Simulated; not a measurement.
# Sr2Cr2Sn8, r2SCAN: a self-consistent calculation at fixed positions

Program: an electronic-structure code (development build), plane waves with its own PAW datasets. The cell is a known structure type with other elements put in, at an estimated volume. It was generated, and needn't be a real material.

## Input

Lengths are in Å, energies in eV and positions fractional. Keys for the starting density, mixing and convergence are left out.

```yaml
crystal:
  lattice:
    - [-4.51098, 4.51098, 3.953274]
    - [4.51098, -4.51098, 3.953274]
    - [4.51098, 4.51098, -3.953274]
  atoms:
    - { symbol: Sr, position: [0.0, 0.0, 0.0] }
    - { symbol: Sr, position: [0.75, 0.25, 0.5] }
    - { symbol: Cr, position: [0.5, 0.5, 0.0] }
    - { symbol: Cr, position: [0.25, 0.75, 0.5] }
    - { symbol: Sn, position: [0.514, 0.332, 0.182] }
    - { symbol: Sn, position: [0.082, 0.4, 0.318] }
    - { symbol: Sn, position: [0.15, 0.332, 0.818] }
    - { symbol: Sn, position: [0.082, 0.764, 0.682] }
    - { symbol: Sn, position: [0.236, 0.918, 0.318] }
    - { symbol: Sn, position: [0.668, 0.486, 0.818] }
    - { symbol: Sn, position: [0.6, 0.918, 0.682] }
    - { symbol: Sn, position: [0.668, 0.85, 0.182] }
kpoints:
  mp_grid: { grid: [3, 3, 3], shift: [0.0, 0.0, 0.0] }
magnetization:
  spin_polarized: false
scf:
  occupations: { method: fermi_dirac }
  lower_state_search: "off"
hamiltonian:
  pseudopotentials: { kind: paw }
  xc: r2scan
basis:
  ecutwfc: 500
```

## Result

- Free energy: -62164.3295 eV per cell, -5180.3608 eV per atom (its zero depends on the PAW datasets)
- Energy extrapolated to zero smearing: -62164.1097 eV per cell
- Valence electrons: 160
- k-points at the start of the run: 6
- Spin: not polarised

Electrons near each atom are the smooth valence density's integral over a sphere (radii in Å: Sr 1.40, Cr 1.40, Sn 1.40). The spheres may overlap, only waves up to 11 Å⁻¹ are summed, and the values aren't ionic charges.

| Atom | Electrons |
|---|---|
| Sr 1 | 8.34 |
| Sr 2 | 8.34 |
| Cr 3 | 15.15 |
| Cr 4 | 15.15 |
| Sn 5 | 12.57 |
| Sn 6 | 12.57 |
| Sn 7 | 12.57 |
| Sn 8 | 12.57 |
| Sn 9 | 12.57 |
| Sn 10 | 12.57 |
| Sn 11 | 12.57 |
| Sn 12 | 12.57 |

Long-wave Fourier components of the smooth valence density, as its integral over the cell times exp(-iG·r), in electrons:

| h k l | d, Å | Re | Im |
|---|---|---|---|
| 0 1 0 | 5.946 | -9.26 | 9.26 |
| 0 1 -1 | 5.946 | -9.26 | -9.26 |
| 1 0 0 | 5.946 | -9.26 | -9.26 |
| 1 0 -1 | 5.946 | -9.26 | 9.26 |
| 1 -1 -1 | 4.511 | 51.6 | 0.00 |
| 1 -1 1 | 4.511 | 51.6 | 0.00 |
| 0 1 1 | 3.594 | -20.2 | -20.2 |
| 0 1 -2 | 3.594 | -20.2 | 20.2 |
| 1 0 1 | 3.594 | -20.2 | 20.2 |
| 1 0 -2 | 3.594 | -20.2 | -20.2 |
| 1 -2 0 | 3.594 | -20.2 | 20.2 |
| 1 -2 1 | 3.594 | -20.2 | -20.2 |
| 2 -1 0 | 3.594 | -20.2 | 20.2 |
| 2 -1 -1 | 3.594 | -20.2 | -20.2 |

This state isn't known to be the ground state.
